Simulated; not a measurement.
# S6Tl4Sn2, a composed functional: a self-consistent calculation at fixed positions

Program: an electronic-structure code (development build), plane waves with its own PAW datasets. The cell is strained, with displaced atoms. It was generated, and needn't be a real material.

## Input

Lengths are in Å, energies in eV and positions fractional. Keys for the starting density, mixing and convergence are left out.

```yaml
crystal:
  lattice:
    - [0.075074, 3.767521, -0.075846]
    - [11.740992, -1.658214, 0.122311]
    - [0.477829, 0.155838, -7.34032]
  atoms:
    - { symbol: S, position: [0.072182, 0.169372, 0.992912] }
    - { symbol: S, position: [0.906278, 0.8246, 0.015198] }
    - { symbol: Tl, position: [0.489658, 0.004681, 0.748351] }
    - { symbol: Tl, position: [0.485966, 0.986514, 0.25358] }
    - { symbol: Tl, position: [0.329574, 0.67438, 0.781141] }
    - { symbol: Tl, position: [0.670071, 0.32129, 0.220227] }
    - { symbol: Sn, position: [0.1496, 0.302288, 0.733451] }
    - { symbol: Sn, position: [0.847432, 0.70212, 0.282002] }
    - { symbol: S, position: [0.103577, 0.17783, 0.453686] }
    - { symbol: S, position: [0.907629, 0.823208, 0.529203] }
    - { symbol: S, position: [0.685307, 0.42345, 0.703818] }
    - { symbol: S, position: [0.281741, 0.566357, 0.290558] }
kpoints:
  mp_grid: { grid: [5, 2, 3], shift: [0.0, 0.5, 0.5] }
magnetization:
  spin_polarized: false
scf:
  occupations: { method: fermi_dirac }
  lower_state_search: "off"
hamiltonian:
  pseudopotentials: { kind: paw }
  xc: { exchange: r2scan, correlation: pbe }
basis:
  ecutwfc: 500
```

## Result

- Free energy: -63344.6954 eV per cell, -5278.7246 eV per atom (its zero depends on the PAW datasets)
- Energy extrapolated to zero smearing: -63344.6953 eV per cell
- Valence electrons: 116
- k-points at the start of the run: 15
- Spin: not polarised

Electrons near each atom are the smooth valence density's integral over a sphere (radii in Å: S 1.32, Tl 1.40, Sn 1.40). The spheres may overlap, only waves up to 11 Å⁻¹ are summed, and the values aren't ionic charges.

| Atom | Electrons |
|---|---|
| S 1 | 5.31 |
| S 2 | 5.34 |
| Tl 3 | 11.13 |
| Tl 4 | 11.15 |
| Tl 5 | 11.15 |
| Tl 6 | 11.17 |
| Sn 7 | 12.30 |
| Sn 8 | 12.32 |
| S 9 | 5.24 |
| S 10 | 5.33 |
| S 11 | 5.43 |
| S 12 | 5.32 |

Long-wave Fourier components of the smooth valence density, as its integral over the cell times exp(-iG·r), in electrons:

| h k l | d, Å | Re | Im |
|---|---|---|---|
| 0 1 0 | 11.753 | 5.55 | 0.39 |
| 0 0 1 | 7.339 | -2.34 | -0.78 |
| 0 1 1 | 6.390 | 8.71 | -1.63 |
| 0 1 -1 | 6.072 | -5.26 | -0.21 |
| 0 2 0 | 5.877 | -16.1 | 1.54 |
| 0 2 1 | 4.720 | -3.53 | 0.61 |
| 0 2 -1 | 4.465 | 1.37 | -0.83 |
| 0 3 0 | 3.918 | 33.3 | 0.96 |
| 1 0 0 | 3.737 | -4.03 | -1.16 |
| 1 -1 0 | 3.695 | -3.92 | -0.46 |
| 0 0 2 | 3.670 | -42.1 | 2.16 |
| 0 1 2 | 3.561 | -1.50 | 0.45 |
| 0 3 1 | 3.540 | 2.35 | 2.38 |
| 0 1 -2 | 3.448 | 15.0 | 0.61 |

This state isn't known to be the ground state.
